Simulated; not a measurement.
# P2S2U2, a composed functional: a self-consistent calculation at fixed positions

Program: an electronic-structure code (development build), plane waves with its own PAW datasets. The cell is a known structure type with other elements put in, at an estimated volume. It was generated, and needn't be a real material.

## Input

Lengths are in Å, energies in eV and positions fractional. Keys for the starting density, mixing and convergence are left out.

```yaml
crystal:
  lattice:
    - [3.827077, 0.0, 0.0]
    - [0.0, 3.827077, 0.0]
    - [0.0, 0.0, 7.928278]
  atoms:
    - { symbol: P, position: [0.0, 0.0, 0.0] }
    - { symbol: P, position: [0.5, 0.5, 0.0] }
    - { symbol: S, position: [0.5, 0.0, 0.6435] }
    - { symbol: S, position: [0.0, 0.5, 0.3565] }
    - { symbol: U, position: [0.5, 0.0, 0.261] }
    - { symbol: U, position: [0.0, 0.5, 0.739] }
kpoints:
  mp_grid: { grid: [3, 3, 1], shift: [0, 0, 0] }
magnetization:
  spin_polarized: false
scf:
  occupations: { method: fermi_dirac, width: 0.0357 }
hamiltonian:
  pseudopotentials: { kind: paw }
  xc: { preset: r2scan0, exx: 0.064 }
basis:
  ecutwfc: 500
```

## Result

The hybrid ran on the mesh above. Its free energy and density were then corrected to a 5×5×3 mesh, by adding the change that an r2SCAN run showed between the two meshes.

- Free energy: -31531.6828 eV per cell, -5255.2805 eV per atom (its zero depends on the PAW datasets)
- Valence electrons: 50
- Spin: not polarised

Electrons near each atom are the smooth valence density's integral over a sphere (radii in Å: P 1.39, S 1.32, U 1.40). The spheres may overlap, only waves up to 11 Å⁻¹ are summed, and the values aren't ionic charges.

| Atom | Electrons |
|---|---|
| P 1 | 4.68 |
| P 2 | 4.68 |
| S 3 | 5.49 |
| S 4 | 5.49 |
| U 5 | 10.89 |
| U 6 | 10.89 |

Long-wave Fourier components of the smooth valence density, as the integral over the cell of the density times exp(-iG·r), in electrons:

| h k l | d, Å | Re | Im |
|---|---|---|---|
| 0 0 1 | 7.928 | 0.44 | 0.00 |
| 0 0 2 | 3.964 | -11.8 | 0.00 |
| 0 1 1 | 3.446 | 0.00 | -8.19 |
| 0 1 -1 | 3.446 | 0.00 | 8.19 |
| 1 0 1 | 3.446 | 0.00 | 8.19 |
| 1 0 -1 | 3.446 | 0.00 | -8.19 |
| 0 1 2 | 2.753 | 0.00 | -3.29 |
| 0 1 -2 | 2.753 | 0.00 | 3.29 |
| 1 0 2 | 2.753 | 0.00 | 3.29 |
| 1 0 -2 | 2.753 | 0.00 | -3.29 |
| 1 1 0 | 2.706 | -10.4 | 0.00 |
| 1 -1 0 | 2.706 | -10.4 | 0.00 |
| 0 0 3 | 2.643 | 7.72 | 0.00 |
| 1 1 1 | 2.561 | 5.24 | 0.00 |

This state isn't known to be the ground state.
